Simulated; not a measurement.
# Rh15Hf5, PBE: a self-consistent calculation at fixed positions

Program: an electronic-structure code (development build), plane waves with its own PAW datasets. The cell is a slab in vacuum. It was generated, and needn't be a real material.

## Input

Lengths are in Å, energies in eV and positions fractional. Keys for the starting density, mixing and convergence are left out.

```yaml
crystal:
  lattice:
    - [3.978529, 0.0, 0.0]
    - [0.054953, 3.837056, 0.0]
    - [0.0, 0.0, 29.369565]
  atoms:
    - { symbol: Rh, position: [0.998558, 0.471881, 0.031987] }
    - { symbol: Rh, position: [0.995682, 0.496164, 0.164095] }
    - { symbol: Rh, position: [0.052678, 0.501913, 0.298995] }
    - { symbol: Rh, position: [0.11279, 0.497403, 0.435469] }
    - { symbol: Rh, position: [0.149226, 0.523773, 0.563598] }
    - { symbol: Rh, position: [0.514253, 0.997844, 0.033843] }
    - { symbol: Rh, position: [0.523031, 0.996388, 0.169067] }
    - { symbol: Rh, position: [0.545812, 0.97985, 0.304089] }
    - { symbol: Rh, position: [0.590656, 0.99811, 0.436778] }
    - { symbol: Rh, position: [0.60353, 0.000891, 0.565029] }
    - { symbol: Rh, position: [0.538081, 0.524671, 0.102275] }
    - { symbol: Rh, position: [0.585754, 0.478502, 0.229769] }
    - { symbol: Rh, position: [0.622463, 0.504596, 0.366565] }
    - { symbol: Rh, position: [0.591939, 0.497172, 0.499435] }
    - { symbol: Rh, position: [0.659026, 0.519104, 0.628464] }
    - { symbol: Hf, position: [0.982721, 0.006389, 0.101112] }
    - { symbol: Hf, position: [0.042527, 0.998052, 0.231114] }
    - { symbol: Hf, position: [0.113381, 0.047325, 0.366069] }
    - { symbol: Hf, position: [0.092467, 0.033643, 0.497798] }
    - { symbol: Hf, position: [0.190462, 0.010999, 0.632804] }
kpoints:
  mp_grid: { grid: [5, 5, 1], shift: [0.5, 0.5, 0.0] }
magnetization:
  spin_polarized: false
scf:
  occupations: { method: fermi_dirac }
  lower_state_search: "off"
hamiltonian:
  pseudopotentials: { kind: paw }
  xc: pbe
basis:
  ecutwfc: 420
```

## Result

- Free energy: -174657.9425 eV per cell, -8732.8971 eV per atom (its zero depends on the PAW datasets)
- Energy extrapolated to zero smearing: -174657.6210 eV per cell
- Valence electrons: 385
- k-points at the start of the run: 13
- Spin: not polarised

Electrons near each atom are the smooth valence density's integral over a sphere (radii in Å: Rh 1.40, Hf 1.40). The spheres may overlap, only waves up to 11 Å⁻¹ are summed, and the values aren't ionic charges.

| Atom | Electrons |
|---|---|
| Rh 1 | 16.12 |
| Rh 2 | 16.62 |
| Rh 3 | 16.45 |
| Rh 4 | 16.53 |
| Rh 5 | 16.52 |
| Rh 6 | 16.15 |
| Rh 7 | 16.57 |
| Rh 8 | 16.45 |
| Rh 9 | 16.49 |
| Rh 10 | 16.53 |
| Rh 11 | 16.49 |
| Rh 12 | 16.53 |
| Rh 13 | 16.49 |
| Rh 14 | 16.57 |
| Rh 15 | 16.37 |
| Hf 16 | 24.30 |
| Hf 17 | 24.26 |
| Hf 18 | 24.30 |
| Hf 19 | 24.39 |
| Hf 20 | 24.00 |

Long-wave Fourier components of the smooth valence density, as its integral over the cell times exp(-iG·r), in electrons:

| h k l | d, Å | Re | Im |
|---|---|---|---|
| 0 0 1 | 29.370 | -83.8 | -137 |
| 0 0 2 | 14.685 | 39.1 | -72.0 |
| 0 0 3 | 9.790 | -6.36 | -0.43 |
| 0 0 4 | 7.342 | -24.7 | -30.6 |
| 0 0 5 | 5.874 | 11.6 | -27.8 |
| 0 0 6 | 4.895 | 6.18 | 1.72 |
| 0 0 7 | 4.196 | -41.5 | -17.2 |
| 1 0 0 | 3.978 | 24.9 | -10.7 |
| 1 0 1 | 3.942 | 10.2 | 4.80 |
| 1 0 -1 | 3.942 | -7.84 | 40.2 |
| 1 0 2 | 3.840 | 1.11 | -6.68 |
| 1 0 -2 | 3.840 | -6.87 | -1.58 |
| 0 1 0 | 3.837 | 35.4 | -8.67 |
| 0 1 1 | 3.805 | -14.0 | -6.61 |

This state isn't known to be the ground state.
